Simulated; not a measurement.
# Ba4H4I4F, a composed functional: a self-consistent calculation at fixed positions

Program: an electronic-structure code (development build), plane waves with its own PAW datasets. The cell is a crystal's, with a point defect. It was generated, and needn't be a real material.

## Input

Lengths are in Å, energies in eV and positions fractional. Keys for the starting density, mixing and convergence are left out.

```yaml
crystal:
  lattice:
    - [9.398634, -0.002124, 0.01354]
    - [-0.001062, 4.710986, -0.003533]
    - [0.011031, -0.005758, 7.667237]
  atoms:
    - { symbol: Ba, position: [0.991872, 0.51334, 0.19671] }
    - { symbol: Ba, position: [0.502344, 0.509439, 0.188615] }
    - { symbol: Ba, position: [0.256498, 0.987876, 0.803404] }
    - { symbol: Ba, position: [0.743903, 0.978407, 0.808842] }
    - { symbol: H, position: [0.002947, 0.992041, 0.993341] }
    - { symbol: H, position: [0.505956, 0.016364, 0.004075] }
    - { symbol: H, position: [0.252381, 0.518691, 0.004017] }
    - { symbol: H, position: [0.753052, 0.500049, 0.008246] }
    - { symbol: I, position: [0.995084, 0.49962, 0.67747] }
    - { symbol: I, position: [0.50187, 0.51107, 0.667471] }
    - { symbol: I, position: [0.248633, 0.993616, 0.330856] }
    - { symbol: I, position: [0.750885, 0.998367, 0.319799] }
    - { symbol: F, position: [0.758681, 0.51675, 0.496362] }
kpoints:
  mp_grid: { grid: [2, 4, 3], shift: [0.5, 0.5, 0.5] }
magnetization:
  spin_polarized: false
scf:
  occupations: { method: fermi_dirac }
  lower_state_search: "off"
hamiltonian:
  pseudopotentials: { kind: paw }
  xc: { exchange: r2scan, correlation: pbe }
total_charge: 1
basis:
  ecutwfc: 500
```

## Result

- Free energy: -54860.9968 eV per cell, -4220.0767 eV per atom (its zero depends on the PAW datasets)
- Energy extrapolated to zero smearing: -54860.8830 eV per cell
- Valence electrons: 118
- k-points at the start of the run: 12
- Spin: not polarised

Electrons near each atom are the smooth valence density's integral over a sphere (radii in Å: Ba 1.40, H 0.66, I 1.40, F 0.96). The spheres may overlap, only waves up to 11 Å⁻¹ are summed, and the values aren't ionic charges.

| Atom | Electrons |
|---|---|
| Ba 1 | 7.31 |
| Ba 2 | 7.31 |
| Ba 3 | 7.31 |
| Ba 4 | 7.31 |
| H 5 | 0.59 |
| H 6 | 0.61 |
| H 7 | 0.59 |
| H 8 | 0.60 |
| I 9 | 15.06 |
| I 10 | 15.12 |
| I 11 | 15.11 |
| I 12 | 15.05 |
| F 13 | 6.65 |

Long-wave Fourier components of the smooth valence density, as its integral over the cell times exp(-iG·r), in electrons:

| h k l | d, Å | Re | Im |
|---|---|---|---|
| 1 0 0 | 9.399 | -0.12 | 8.11 |
| 0 0 1 | 7.667 | -20.1 | -0.36 |
| 1 0 1 | 5.949 | 0.42 | -5.96 |
| 1 0 -1 | 5.933 | -0.78 | -5.21 |
| 0 1 0 | 4.711 | -6.40 | 4.49 |
| 2 0 0 | 4.699 | -6.38 | 1.56 |
| 1 -1 0 | 4.212 | -0.06 | -6.50 |
| 1 1 0 | 4.211 | -1.09 | -7.80 |
| 0 1 -1 | 4.016 | 6.88 | 24.0 |
| 2 0 1 | 4.012 | 5.79 | 24.4 |
| 0 1 1 | 4.011 | 5.89 | -25.3 |
| 2 0 -1 | 4.002 | 6.10 | -25.8 |
| 0 0 2 | 3.834 | -33.0 | -0.35 |
| 1 -1 1 | 3.696 | -1.26 | 6.32 |

This state isn't known to be the ground state.
